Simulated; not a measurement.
# Ni4W, PBE: a self-consistent calculation at fixed positions

Program: an electronic-structure code (development build), plane waves with its own PAW datasets. The cell is strained, with displaced atoms. It was generated, and needn't be a real material.

## Input

Lengths are in Å, energies in eV and positions fractional. Keys for the starting density, mixing and convergence are left out.

```yaml
crystal:
  lattice:
    - [0.002188, 0.016594, 3.552627]
    - [2.868208, -2.842582, 1.764697]
    - [2.855479, 2.832041, -1.761168]
  atoms:
    - { symbol: Ni, position: [0.350195, 0.795541, 0.585377] }
    - { symbol: Ni, position: [0.19494, 0.379136, 0.775198] }
    - { symbol: Ni, position: [0.541291, 0.22974, 0.394246] }
    - { symbol: Ni, position: [0.778209, 0.623527, 0.216993] }
    - { symbol: W, position: [0.055388, 0.020538, 0.996633] }
kpoints:
  mp_grid: { grid: [6, 5, 5], shift: [0.5, 0.0, 0.5] }
magnetization:
  spin_polarized: false
scf:
  occupations: { method: fermi_dirac, width: 0.0148 }
  lower_state_search: "off"
hamiltonian:
  pseudopotentials: { kind: paw }
  xc: pbe
basis:
  ecutwfc: 420
```

## Result

- Free energy: -33743.2799 eV per cell, -6748.6560 eV per atom (its zero depends on the PAW datasets)
- Energy extrapolated to zero smearing: -33743.2784 eV per cell
- Valence electrons: 86
- k-points at the start of the run: 75
- Spin: not polarised

Electrons near each atom are the smooth valence density's integral over a sphere (radii in Å: Ni 1.38, W 1.40). The spheres may overlap, only waves up to 11 Å⁻¹ are summed, and the values aren't ionic charges.

| Atom | Electrons |
|---|---|
| Ni 1 | 18.18 |
| Ni 2 | 18.21 |
| Ni 3 | 18.26 |
| Ni 4 | 18.13 |
| W 5 | 12.72 |

Long-wave Fourier components of the smooth valence density, as the integral over the cell of the density times exp(-iG·r), in electrons:

| h k l | d, Å | Re | Im |
|---|---|---|---|
| 0 1 0 | 4.043 | -6.22 | -1.55 |
| 0 0 1 | 4.028 | -10.0 | -1.28 |
| 1 0 0 | 3.026 | -7.33 | -9.52 |
| 1 1 0 | 3.020 | -6.74 | -2.49 |
| 1 0 -1 | 3.017 | -8.30 | -1.45 |
| 1 1 -1 | 3.001 | -6.47 | -7.53 |
| 0 1 1 | 2.862 | 2.29 | -0.21 |
| 0 1 -1 | 2.845 | -4.78 | -1.79 |
| 1 -1 -1 | 2.080 | 44.4 | 7.83 |
| 1 -1 0 | 2.080 | 0.31 | -6.35 |
| 1 1 1 | 2.078 | -6.25 | -1.88 |
| 1 0 1 | 2.077 | 45.0 | 9.49 |
| 1 2 0 | 2.074 | 45.1 | 2.90 |
| 1 0 -2 | 2.068 | -3.96 | -0.99 |

This state isn't known to be the ground state. Spin polarisation was switched off, and a magnetic state may lie much lower.
